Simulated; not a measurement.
# Cs2F6CuK, PBE +U: a self-consistent calculation at fixed positions

Program: an electronic-structure code (development build), plane waves with its own PAW datasets. The cell is a known structure type with other elements put in, then strained and with its atoms displaced. It was generated, and needn't be a real material.

## Input

Lengths are in Å, energies in eV and positions fractional. Keys for the starting density, mixing and convergence are left out.

```yaml
crystal:
  lattice:
    - [0.022266, 4.600056, 4.601342]
    - [4.613319, 0.007657, 4.615951]
    - [4.633522, 4.634868, -0.012546]
  atoms:
    - { symbol: Cs, position: [0.284872, 0.227594, 0.239645] }
    - { symbol: Cs, position: [0.749377, 0.78191, 0.749261] }
    - { symbol: F, position: [0.800299, 0.229986, 0.144075] }
    - { symbol: F, position: [0.222448, 0.820276, 0.173031] }
    - { symbol: F, position: [0.20154, 0.770231, 0.796853] }
    - { symbol: F, position: [0.75427, 0.259194, 0.772128] }
    - { symbol: F, position: [0.256658, 0.25605, 0.739071] }
    - { symbol: F, position: [0.768353, 0.803311, 0.195775] }
    - { symbol: Cu, position: [0.008897, 0.947747, 0.016152] }
    - { symbol: K, position: [0.496601, 0.533272, 0.510682] }
kpoints:
  mp_grid: { grid: [4, 4, 4], shift: [0.5, 0.5, 0.5] }
magnetization:
  spin_polarized: true
scf:
  occupations: { method: gaussian, width: 0.0813 }
hamiltonian:
  pseudopotentials: { kind: paw }
  xc: pbe
  hubbard:
    projectors: all-electron-ortho-atomic
    sites: [{ species: Cu, l: d, u_eff: 1.82 }]
basis:
  ecutwfc: 420
```

## Result

- Free energy: -24358.9739 eV per cell, -2435.8974 eV per atom (its zero depends on the PAW datasets)
- Energy extrapolated to zero smearing: -24358.9739 eV per cell
- Valence electrons: 88
- k-points at the start of the run: 32
- Spin: collinear
- Total spin moment of the cell: about 2.0 μB

Electrons near each atom are the smooth valence density's integral over a sphere (radii in Å: Cs 1.40, F 0.96, Cu 1.40, K 1.40). The spheres may overlap, only waves up to 11 Å⁻¹ are summed, and the values aren't ionic charges. The spin moments are the program's own, from other spheres that don't overlap.

| Atom | Electrons | Spin moment, μB |
|---|---|---|
| Cs 1 | 6.69 | 0.00 |
| Cs 2 | 6.70 | 0.00 |
| F 3 | 6.64 | 0.16 |
| F 4 | 6.72 | 0.15 |
| F 5 | 6.71 | 0.11 |
| F 6 | 6.63 | 0.15 |
| F 7 | 6.61 | 0.17 |
| F 8 | 6.71 | 0.15 |
| Cu 9 | 19.49 | 1.01 |
| K 10 | 7.93 | 0.01 |

Eigenvalues of the Hubbard occupation matrices (spin up; spin down):

- Cu 9 3d: 0.99 0.99 0.99 0.99 0.99; 0.49 0.52 0.99 0.99 0.99

Long-wave Fourier components of the smooth valence density, as its integral over the cell times exp(-iG·r), in electrons:

| h k l | d, Å | Re | Im |
|---|---|---|---|
| 0 0 1 | 5.353 | 21.8 | 1.12 |
| 1 1 1 | 5.334 | 16.0 | 5.37 |
| 0 1 0 | 5.322 | 17.1 | 5.65 |
| 1 0 0 | 5.300 | 14.2 | -0.91 |
| 1 1 0 | 4.615 | 24.7 | 5.63 |
| 1 0 1 | 4.613 | 25.8 | -1.07 |
| 0 1 1 | 4.612 | 27.1 | -0.93 |
| 1 1 2 | 3.277 | 20.8 | -4.13 |
| 0 1 -1 | 3.272 | 16.9 | 11.3 |
| 1 2 1 | 3.263 | 14.4 | 1.73 |
| 1 0 -1 | 3.261 | 19.4 | 3.77 |
| 2 1 1 | 3.253 | 15.8 | 1.80 |
| 1 -1 0 | 3.247 | 16.1 | -6.99 |
| 1 0 2 | 2.793 | 10.8 | -2.85 |

This state isn't known to be the ground state.
